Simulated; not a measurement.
# Ge2Nb2Li, a composed functional: a self-consistent calculation at fixed positions

Program: an electronic-structure code (development build), plane waves with its own PAW datasets. The cell is a known structure type with other elements put in, at an estimated volume. It was generated, and needn't be a real material.

## Input

Lengths are in Å, energies in eV and positions fractional. Keys for the starting density, mixing and convergence are left out.

```yaml
crystal:
  lattice:
    - [0.0, 4.016903, 0.0]
    - [4.016903, 0.0, 0.0]
    - [2.008451, 2.008451, -5.240276]
  atoms:
    - { symbol: Ge, position: [0.381, 0.381, 0.238] }
    - { symbol: Ge, position: [0.619, 0.619, 0.762] }
    - { symbol: Nb, position: [0.75, 0.25, 0.5] }
    - { symbol: Nb, position: [0.25, 0.75, 0.5] }
    - { symbol: Li, position: [0.0, 0.0, 0.0] }
kpoints:
  mp_grid: { grid: [3, 3, 2], shift: [0, 0, 0] }
magnetization:
  spin_polarized: false
scf:
  occupations: { method: fermi_dirac }
hamiltonian:
  pseudopotentials: { kind: paw }
  xc: { exchange: pbesol, correlation: pbesol, exx: { coeff: 0.327 } }
basis:
  ecutwfc: 420
```

## Result

The hybrid ran on the mesh above. Its free energy and density were then corrected to a 5×5×4 mesh, by adding the change that a PBEsol run showed between the two meshes.

- Free energy: -17780.4595 eV per cell, -3556.0919 eV per atom (its zero depends on the PAW datasets)
- Valence electrons: 57
- k-points at the start of the run: 8
- Spin: not polarised

Electrons near each atom are the smooth valence density's integral over a sphere (radii in Å: Ge 1.40, Nb 1.40, Li 1.40). The spheres may overlap, only waves up to 11 Å⁻¹ are summed, and the values aren't ionic charges.

| Atom | Electrons |
|---|---|
| Ge 1 | 13.71 |
| Ge 2 | 13.71 |
| Nb 3 | 11.78 |
| Nb 4 | 11.78 |
| Li 5 | 2.56 |

Long-wave Fourier components of the smooth valence density, as its integral over the cell times exp(-iG·r), in electrons:

| h k l | d, Å | Re | Im |
|---|---|---|---|
| 0 0 1 | 5.240 | -16.4 | 0.00 |
| 0 1 0 | 3.751 | -13.8 | 0.00 |
| 0 1 1 | 3.751 | -13.8 | 0.00 |
| 1 0 0 | 3.751 | -13.8 | 0.00 |
| 1 0 1 | 3.751 | -13.8 | 0.00 |
| 1 1 1 | 2.840 | 8.00 | 0.00 |
| 1 -1 0 | 2.840 | 7.97 | 0.00 |
| 0 1 2 | 2.636 | 13.0 | 0.00 |
| 1 0 2 | 2.636 | 13.0 | 0.00 |
| 0 1 -1 | 2.636 | 13.0 | 0.00 |
| 1 0 -1 | 2.636 | 13.0 | 0.00 |
| 0 0 2 | 2.620 | -4.52 | 0.00 |
| 1 -1 1 | 2.497 | 13.5 | 0.00 |
| 1 -1 -1 | 2.497 | 13.5 | 0.00 |

This state isn't known to be the ground state.
